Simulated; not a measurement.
# TbS2Rb, r2SCAN: a self-consistent calculation at fixed positions

Program: an electronic-structure code (development build), plane waves with its own PAW datasets. The cell is strained, with displaced atoms. It was generated, and needn't be a real material.

## Input

Lengths are in Å, energies in eV and positions fractional. Keys for the starting density, mixing and convergence are left out.

```yaml
crystal:
  lattice:
    - [1.998473, 3.461311, 1.3e-05]
    - [-1.998522, 3.461339, -0.001699]
    - [-1.995305, 1.151966, 7.472322]
  atoms:
    - { symbol: Tb, position: [0.509489, 0.999899, 0.504391] }
    - { symbol: S, position: [0.184266, 0.615627, 0.653796] }
    - { symbol: S, position: [0.740976, 0.529914, 0.320222] }
    - { symbol: Rb, position: [0.98404, 0.001504, 0.979991] }
kpoints:
  mp_grid: { grid: [5, 5, 3], shift: [0.0, 0.0, 0.5] }
magnetization:
  spin_polarized: false
scf:
  occupations: { method: fermi_dirac, width: 0.0649 }
  lower_state_search: standard
hamiltonian:
  pseudopotentials: { kind: paw }
  xc: r2scan
basis:
  ecutwfc: 500
```

## Result

- Free energy: -15048.2524 eV per cell, -3762.0631 eV per atom (its zero depends on the PAW datasets)
- Energy extrapolated to zero smearing: -15048.2524 eV per cell
- Valence electrons: 40
- k-points at the start of the run: 38
- Spin: not polarised

Electrons near each atom are the smooth valence density's integral over a sphere (radii in Å: Tb 1.40, S 1.32, Rb 1.40). The spheres may overlap, only waves up to 11 Å⁻¹ are summed, and the values aren't ionic charges.

| Atom | Electrons |
|---|---|
| Tb 1 | 17.01 |
| S 2 | 5.59 |
| S 3 | 5.47 |
| Rb 4 | 7.48 |

Long-wave Fourier components of the smooth valence density, as its integral over the cell times exp(-iG·r), in electrons:

| h k l | d, Å | Re | Im |
|---|---|---|---|
| 0 0 1 | 7.473 | -14.9 | 0.94 |
| 0 0 2 | 3.737 | 14.7 | -0.05 |
| 1 0 0 | 3.421 | -6.62 | 1.51 |
| 1 1 0 | 3.421 | -7.19 | 1.07 |
| 0 1 1 | 3.420 | -6.24 | 0.25 |
| 0 1 0 | 3.308 | 11.6 | 2.69 |
| 1 0 -1 | 3.307 | 11.2 | -1.47 |
| 1 1 1 | 3.307 | 11.2 | 0.77 |
| 1 0 1 | 2.946 | 19.2 | 1.20 |
| 1 1 -1 | 2.946 | 19.6 | -1.80 |
| 0 1 2 | 2.944 | 19.0 | -0.75 |
| 0 1 -1 | 2.741 | -4.37 | -2.47 |
| 1 0 -2 | 2.739 | -3.71 | -0.22 |
| 1 1 2 | 2.739 | -3.56 | 2.22 |

This state isn't known to be the ground state.
